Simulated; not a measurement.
# O4I2Bi2Ba2, r2SCAN: a self-consistent calculation at fixed positions

Program: an electronic-structure code (development build), plane waves with its own PAW datasets. The cell is strained, with displaced atoms. It was generated, and needn't be a real material.

## Input

Lengths are in Å, energies in eV and positions fractional. Keys for the starting density, mixing and convergence are left out.

```yaml
crystal:
  lattice:
    - [6.086097, 0.060861, 0.055968]
    - [2.972509, -7.007575, 0.092347]
    - [-0.053859, 0.053439, -5.987845]
  atoms:
    - { symbol: O, position: [0.266447, 0.983104, 0.973547] }
    - { symbol: O, position: [0.71146, 0.988093, 0.513741] }
    - { symbol: O, position: [0.738035, 0.987762, 0.952523] }
    - { symbol: O, position: [0.252239, 0.99574, 0.479261] }
    - { symbol: I, position: [0.718092, 0.49441, 0.738857] }
    - { symbol: I, position: [0.227803, 0.536178, 0.253696] }
    - { symbol: Bi, position: [0.04763, 0.901539, 0.767272] }
    - { symbol: Bi, position: [0.916753, 0.135737, 0.191959] }
    - { symbol: Ba, position: [0.394465, 0.211011, 0.717405] }
    - { symbol: Ba, position: [0.591583, 0.7955, 0.236959] }
kpoints:
  mp_grid: { grid: [3, 3, 3], shift: [0.0, 0.0, 0.0] }
magnetization:
  spin_polarized: false
scf:
  occupations: { method: fermi_dirac }
  lower_state_search: "off"
hamiltonian:
  pseudopotentials: { kind: paw }
  xc: r2scan
basis:
  ecutwfc: 500
```

## Result

- Free energy: -54087.4413 eV per cell, -5408.7441 eV per atom (its zero depends on the PAW datasets)
- Energy extrapolated to zero smearing: -54087.4413 eV per cell
- Valence electrons: 108
- k-points at the start of the run: 14
- Spin: not polarised

Electrons near each atom are the smooth valence density's integral over a sphere (radii in Å: O 0.95, I 1.40, Bi 1.40, Ba 1.40). The spheres may overlap, only waves up to 11 Å⁻¹ are summed, and the values aren't ionic charges.

| Atom | Electrons |
|---|---|
| O 1 | 5.69 |
| O 2 | 5.61 |
| O 3 | 5.69 |
| O 4 | 5.58 |
| I 5 | 15.14 |
| I 6 | 15.14 |
| Bi 7 | 12.88 |
| Bi 8 | 12.51 |
| Ba 9 | 7.46 |
| Ba 10 | 7.44 |

Long-wave Fourier components of the smooth valence density, as the integral over the cell of the density times exp(-iG·r), in electrons:

| h k l | d, Å | Re | Im |
|---|---|---|---|
| 0 1 0 | 7.036 | 16.1 | 2.34 |
| 0 0 1 | 5.986 | 2.97 | 3.00 |
| 1 0 0 | 5.626 | 6.96 | 1.56 |
| 1 1 0 | 5.544 | 13.8 | -0.29 |
| 0 1 -1 | 4.601 | 3.26 | -3.97 |
| 0 1 1 | 4.519 | 4.83 | 3.56 |
| 1 0 -1 | 4.120 | 18.0 | 4.56 |
| 1 1 -1 | 4.117 | -4.55 | -3.28 |
| 1 0 1 | 4.080 | -7.67 | -0.97 |
| 1 1 1 | 4.020 | 15.5 | 0.79 |
| 1 -1 0 | 3.752 | 6.46 | 1.31 |
| 1 2 0 | 3.679 | 3.68 | -1.36 |
| 0 2 0 | 3.518 | 35.4 | -1.45 |
| 1 -1 1 | 3.184 | 41.1 | 13.0 |

This state isn't known to be the ground state.
